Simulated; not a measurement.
# Se2PtRb2, BLYP: a self-consistent calculation at fixed positions

Program: an electronic-structure code (development build), plane waves with its own PAW datasets. The cell is a known structure type with other elements put in, at an estimated volume. It was generated, and needn't be a real material.

## Input

Lengths are in Å, energies in eV and positions fractional. Keys for the starting density, mixing and convergence are left out.

```yaml
crystal:
  lattice:
    - [0.0, 0.0, 3.76115]
    - [5.099251, -3.786982, 1.880575]
    - [5.099251, 3.786982, -1.880575]
  atoms:
    - { symbol: Se, position: [0.705, 0.795, 0.205] }
    - { symbol: Se, position: [0.295, 0.205, 0.795] }
    - { symbol: Pt, position: [0.0, 0.0, 0.0] }
    - { symbol: Rb, position: [0.5, 0.685, 0.685] }
    - { symbol: Rb, position: [0.5, 0.315, 0.315] }
kpoints:
  mp_grid: { grid: [5, 3, 3], shift: [0.5, 0.0, 0.0] }
magnetization:
  spin_polarized: false
scf:
  occupations: { method: fermi_dirac, width: 0.0531 }
  lower_state_search: "off"
hamiltonian:
  pseudopotentials: { kind: paw }
  xc: blyp
basis:
  ecutwfc: 420
```

## Result

- Free energy: -30073.1570 eV per cell, -6014.6314 eV per atom (its zero depends on the PAW datasets)
- Energy extrapolated to zero smearing: -30073.1570 eV per cell
- Valence electrons: 68
- k-points at the start of the run: 16
- Spin: not polarised

Electrons near each atom are the smooth valence density's integral over a sphere (radii in Å: Se 1.40, Pt 1.40, Rb 1.40). The spheres may overlap, only waves up to 11 Å⁻¹ are summed, and the values aren't ionic charges.

| Atom | Electrons |
|---|---|
| Se 1 | 15.25 |
| Se 2 | 15.25 |
| Pt 3 | 17.19 |
| Rb 4 | 7.46 |
| Rb 5 | 7.46 |

Long-wave Fourier components of the smooth valence density, as its integral over the cell times exp(-iG·r), in electrons:

| h k l | d, Å | Re | Im |
|---|---|---|---|
| 0 0 1 | 6.080 | 18.2 | 0.00 |
| 0 1 0 | 6.080 | 18.2 | 0.00 |
| 0 1 1 | 5.099 | 33.7 | 0.00 |
| 0 1 -1 | 3.787 | 2.52 | 0.00 |
| 1 0 -1 | 3.529 | -7.75 | 0.00 |
| 1 1 0 | 3.529 | -7.75 | 0.00 |
| 1 0 0 | 3.369 | -3.95 | 0.00 |
| 1 1 -1 | 3.369 | -3.95 | 0.00 |
| 0 2 1 | 3.101 | 25.4 | 0.00 |
| 0 1 2 | 3.101 | 25.4 | 0.00 |
| 0 0 2 | 3.040 | -13.4 | 0.00 |
| 0 2 0 | 3.040 | -13.4 | 0.00 |
| 1 0 -2 | 2.811 | 9.73 | 0.00 |
| 1 1 1 | 2.811 | 9.73 | 0.00 |

This state isn't known to be the ground state.
